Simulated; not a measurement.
# Sb2Mn2Eu, r2SCAN: a self-consistent calculation at fixed positions

Program: an electronic-structure code (development build), plane waves with its own PAW datasets. The cell matches entry 1525185 of the Crystallography Open Database, at 1.047 times its volume per atom.

## Input

Lengths are in Å, energies in eV and positions fractional. Keys for the starting density, mixing and convergence are left out.

```yaml
crystal:
  lattice:
    - [4.64009432, 0.0, 0.0]
    - [-2.32004716, 4.01844352, 0.0]
    - [0.0, 0.0, 7.77748851]
  atoms:
    - { symbol: Sb, position: [0.3333, 0.6667, 0.26] }
    - { symbol: Sb, position: [0.6667, 0.3333, 0.74] }
    - { symbol: Mn, position: [0.3333, 0.6667, 0.62] }
    - { symbol: Mn, position: [0.6667, 0.3333, 0.38] }
    - { symbol: Eu, position: [0.0, 0.0, 0.0] }
kpoints:
  mp_grid: { grid: [5, 5, 3], shift: [0.0, 0.0, 0.0] }
magnetization:
  spin_polarized: true
scf:
  occupations: { method: fermi_dirac, width: 0.0586 }
hamiltonian:
  pseudopotentials: { kind: paw }
  xc: r2scan
basis:
  ecutwfc: 500
```

## Result

- Free energy: -29589.7464 eV per cell, -5917.9493 eV per atom (its zero depends on the PAW datasets)
- Energy extrapolated to zero smearing: -29589.7408 eV per cell
- Valence electrons: 77
- k-points at the start of the run: 38 (the crystal's symmetry wasn't imposed)
- Spin: collinear
- Total spin moment of the cell: about 7.0 μB

Electrons near each atom are the smooth valence density's integral over a sphere (radii in Å: Sb 1.40, Mn 1.40, Eu 1.40). The spheres may overlap, only waves up to 11 Å⁻¹ are summed, and the values aren't ionic charges. The spin moments are the program's own, from other spheres that don't overlap.

| Atom | Electrons | Spin moment, μB |
|---|---|---|
| Sb 1 | 13.27 | -0.01 |
| Sb 2 | 13.28 | -0.03 |
| Mn 3 | 13.87 | 4.34 |
| Mn 4 | 13.87 | -4.35 |
| Eu 5 | 14.76 | 6.91 |

Long-wave Fourier components of the smooth valence density, as its integral over the cell times exp(-iG·r), in electrons:

| h k l | d, Å | Re | Im |
|---|---|---|---|
| 0 0 1 | 7.777 | -6.89 | -0.01 |
| 0 1 0 | 4.018 | -10.9 | -0.01 |
| 1 0 0 | 4.018 | -10.9 | 0.01 |
| 1 -1 0 | 4.018 | -10.9 | -0.01 |
| 0 0 2 | 3.889 | -8.15 | -0.01 |
| 0 1 1 | 3.570 | 24.2 | -0.01 |
| 0 1 -1 | 3.570 | 15.7 | 0.00 |
| 1 0 1 | 3.570 | 15.7 | 0.00 |
| 1 0 -1 | 3.570 | 24.2 | 0.01 |
| 1 -1 1 | 3.570 | 24.2 | -0.01 |
| 1 -1 -1 | 3.570 | 15.7 | 0.00 |
| 0 1 2 | 2.795 | 32.1 | 0.01 |
| 0 1 -2 | 2.795 | 1.62 | 0.00 |
| 1 0 2 | 2.795 | 1.62 | 0.00 |

This state isn't known to be the ground state.
